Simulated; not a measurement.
# OsF6K, r2SCAN: a self-consistent calculation at fixed positions

Program: an electronic-structure code (development build), plane waves with its own PAW datasets. The cell is strained, with displaced atoms. It was generated, and needn't be a real material. It carries a charge of -2 e.

## Input

Lengths are in Å, energies in eV and positions fractional. Keys for the starting density, mixing and convergence are left out.

```yaml
crystal:
  lattice:
    - [4.845794, 0.026199, -0.032638]
    - [-0.579668, 4.880243, -0.008571]
    - [-0.641424, -0.713353, 4.921151]
  atoms:
    - { symbol: Os, position: [0.002261, 0.996507, 0.003574] }
    - { symbol: F, position: [0.720012, 0.787841, 0.111777] }
    - { symbol: F, position: [0.100017, 0.709481, 0.792413] }
    - { symbol: F, position: [0.786123, 0.098703, 0.717924] }
    - { symbol: F, position: [0.277461, 0.212375, 0.89192] }
    - { symbol: F, position: [0.892664, 0.279792, 0.211646] }
    - { symbol: F, position: [0.204478, 0.899657, 0.289737] }
    - { symbol: K, position: [0.498607, 0.49696, 0.502123] }
kpoints:
  mp_grid: { grid: [4, 4, 4], shift: [0.0, 0.0, 0.5] }
magnetization:
  spin_polarized: false
scf:
  occupations: { method: fermi_dirac }
  lower_state_search: "off"
hamiltonian:
  pseudopotentials: { kind: paw }
  xc: r2scan
total_charge: -2
basis:
  ecutwfc: 500
```

## Result

- Free energy: -17784.5979 eV per cell, -2223.0747 eV per atom (its zero depends on the PAW datasets)
- Energy extrapolated to zero smearing: -17784.4772 eV per cell
- Valence electrons: 69
- k-points at the start of the run: 32
- Spin: not polarised

Electrons near each atom are the smooth valence density's integral over a sphere (radii in Å: Os 1.40, F 0.96, K 1.40). The spheres may overlap, only waves up to 11 Å⁻¹ are summed, and the values aren't ionic charges.

| Atom | Electrons |
|---|---|
| Os 1 | 17.62 |
| F 2 | 6.92 |
| F 3 | 6.91 |
| F 4 | 6.90 |
| F 5 | 6.91 |
| F 6 | 6.91 |
| F 7 | 6.94 |
| K 8 | 7.85 |

Long-wave Fourier components of the smooth valence density, as the integral over the cell of the density times exp(-iG·r), in electrons:

| h k l | d, Å | Re | Im |
|---|---|---|---|
| 0 0 1 | 4.915 | 16.1 | -0.27 |
| 0 1 0 | 4.831 | 16.4 | 0.09 |
| 1 0 0 | 4.759 | 16.9 | 0.09 |
| 0 1 -1 | 3.727 | 13.0 | 0.84 |
| 1 0 -1 | 3.712 | 13.4 | 0.43 |
| 1 -1 0 | 3.639 | 13.9 | -0.36 |
| 0 1 1 | 3.219 | 17.2 | -0.41 |
| 1 1 0 | 3.187 | 17.0 | 0.71 |
| 1 0 1 | 3.186 | 18.0 | -0.37 |
| 1 1 -1 | 2.953 | 10.9 | 0.93 |
| 1 -1 -1 | 2.934 | 10.8 | 0.46 |
| 1 -1 1 | 2.916 | 10.1 | -0.56 |
| 1 1 1 | 2.461 | -19.4 | -0.55 |
| 0 0 2 | 2.457 | -4.05 | 0.16 |

This state isn't known to be the ground state.
